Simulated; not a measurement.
# VF6Cs2Tl, r2SCAN: a self-consistent calculation at fixed positions

Program: an electronic-structure code (development build), plane waves with its own PAW datasets. The cell matches entry 1534151 of the Crystallography Open Database, at 1.006 times its volume per atom.

## Input

Lengths are in Å, energies in eV and positions fractional. Keys for the starting density, mixing and convergence are left out.

```yaml
crystal:
  lattice:
    - [0.0, 4.62594603, 4.62594603]
    - [4.62594603, 0.0, 4.62594603]
    - [4.62594603, 4.62594603, 0.0]
  atoms:
    - { symbol: V, position: [0.0, 0.0, 0.0] }
    - { symbol: F, position: [0.79, 0.21, 0.21] }
    - { symbol: F, position: [0.21, 0.79, 0.21] }
    - { symbol: F, position: [0.21, 0.79, 0.79] }
    - { symbol: F, position: [0.79, 0.21, 0.79] }
    - { symbol: F, position: [0.21, 0.21, 0.79] }
    - { symbol: F, position: [0.79, 0.79, 0.21] }
    - { symbol: Cs, position: [0.25, 0.25, 0.25] }
    - { symbol: Cs, position: [0.75, 0.75, 0.75] }
    - { symbol: Tl, position: [0.5, 0.5, 0.5] }
kpoints:
  mp_grid: { grid: [4, 4, 4], shift: [0.0, 0.0, 0.0] }
magnetization:
  spin_polarized: false
scf:
  occupations: { method: cold, width: 0.1888 }
  lower_state_search: "off"
hamiltonian:
  pseudopotentials: { kind: paw }
  xc: r2scan
basis:
  ecutwfc: 500
```

## Result

- Free energy: -30616.7344 eV per cell, -3061.6734 eV per atom (its zero depends on the PAW datasets)
- Energy extrapolated to zero smearing: -30616.6724 eV per cell
- Valence electrons: 86
- k-points at the start of the run: 8
- Spin: not polarised

Electrons near each atom are the smooth valence density's integral over a sphere (radii in Å: V 1.40, F 0.96, Cs 1.40, Tl 1.40). The spheres may overlap, only waves up to 11 Å⁻¹ are summed, and the values aren't ionic charges.

| Atom | Electrons |
|---|---|
| V 1 | 12.93 |
| F 2 | 6.74 |
| F 3 | 6.74 |
| F 4 | 6.74 |
| F 5 | 6.74 |
| F 6 | 6.74 |
| F 7 | 6.74 |
| Cs 8 | 6.68 |
| Cs 9 | 6.68 |
| Tl 10 | 11.15 |

Long-wave Fourier components of the smooth valence density, as its integral over the cell times exp(-iG·r), in electrons:

| h k l | d, Å | Re | Im |
|---|---|---|---|
| 0 0 1 | 5.342 | 10.4 | 0.00 |
| 0 1 0 | 5.342 | 10.4 | 0.00 |
| 1 0 0 | 5.342 | 10.4 | 0.00 |
| 1 1 1 | 5.342 | 10.4 | 0.00 |
| 0 1 1 | 4.626 | 23.5 | 0.00 |
| 1 0 1 | 4.626 | 23.5 | 0.00 |
| 1 1 0 | 4.626 | 23.5 | 0.00 |
| 0 1 -1 | 3.271 | 14.5 | 0.00 |
| 1 0 -1 | 3.271 | 14.5 | 0.00 |
| 1 1 2 | 3.271 | 14.5 | 0.00 |
| 1 -1 0 | 3.271 | 14.5 | 0.00 |
| 1 2 1 | 3.271 | 14.5 | 0.00 |
| 2 1 1 | 3.271 | 14.5 | 0.00 |
| 0 1 2 | 2.790 | -0.66 | 0.00 |

This state isn't known to be the ground state.
